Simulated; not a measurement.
# Hg2Ni, PBE: a self-consistent calculation at fixed positions

Program: an electronic-structure code (development build), plane waves with its own PAW datasets. The cell is a known structure type with other elements put in, then strained and with its atoms displaced. It was generated, and needn't be a real material.

## Input

Lengths are in Å, energies in eV and positions fractional. Keys for the starting density, mixing and convergence are left out.

```yaml
crystal:
  lattice:
    - [-0.057125, 3.072012, 3.12198]
    - [3.014209, -0.036885, 3.101739]
    - [3.089034, 3.126596, -0.111709]
  atoms:
    - { symbol: Hg, position: [0.306426, 0.26469, 0.258325] }
    - { symbol: Hg, position: [0.742157, 0.851989, 0.770884] }
    - { symbol: Ni, position: [0.002778, 0.944626, 0.007398] }
kpoints:
  mp_grid: { grid: [5, 5, 5], shift: [0.5, 0.5, 0.0] }
magnetization:
  spin_polarized: false
scf:
  occupations: { method: fermi_dirac }
  lower_state_search: "off"
hamiltonian:
  pseudopotentials: { kind: paw }
  xc: pbe
basis:
  ecutwfc: 420
```

## Result

- Free energy: -33464.6058 eV per cell, -11154.8686 eV per atom (its zero depends on the PAW datasets)
- Energy extrapolated to zero smearing: -33464.5775 eV per cell
- Valence electrons: 58
- k-points at the start of the run: 63
- Spin: not polarised

Electrons near each atom are the smooth valence density's integral over a sphere (radii in Å: Hg 1.40, Ni 1.38). The spheres may overlap, only waves up to 11 Å⁻¹ are summed, and the values aren't ionic charges.

| Atom | Electrons |
|---|---|
| Hg 1 | 18.69 |
| Hg 2 | 18.84 |
| Ni 3 | 18.00 |

Long-wave Fourier components of the smooth valence density, as its integral over the cell times exp(-iG·r), in electrons:

| h k l | d, Å | Re | Im |
|---|---|---|---|
| 0 0 1 | 3.696 | 16.0 | -0.79 |
| 1 0 0 | 3.612 | 9.05 | 0.63 |
| 0 1 0 | 3.580 | 20.9 | 2.29 |
| 1 1 1 | 3.525 | 11.4 | 5.98 |
| 1 1 0 | 3.165 | -9.32 | 17.5 |
| 1 0 1 | 3.117 | -10.8 | 5.29 |
| 0 1 1 | 3.078 | -8.55 | 14.9 |
| 1 0 -1 | 2.254 | 29.4 | -0.76 |
| 0 1 -1 | 2.253 | 27.9 | -0.44 |
| 1 1 2 | 2.195 | 24.4 | -8.69 |
| 2 1 1 | 2.189 | 23.6 | -9.21 |
| 1 -1 0 | 2.185 | 25.9 | -0.69 |
| 1 2 1 | 2.162 | 18.0 | -6.75 |
| 1 1 -1 | 1.940 | 9.94 | 3.62 |

This state isn't known to be the ground state.
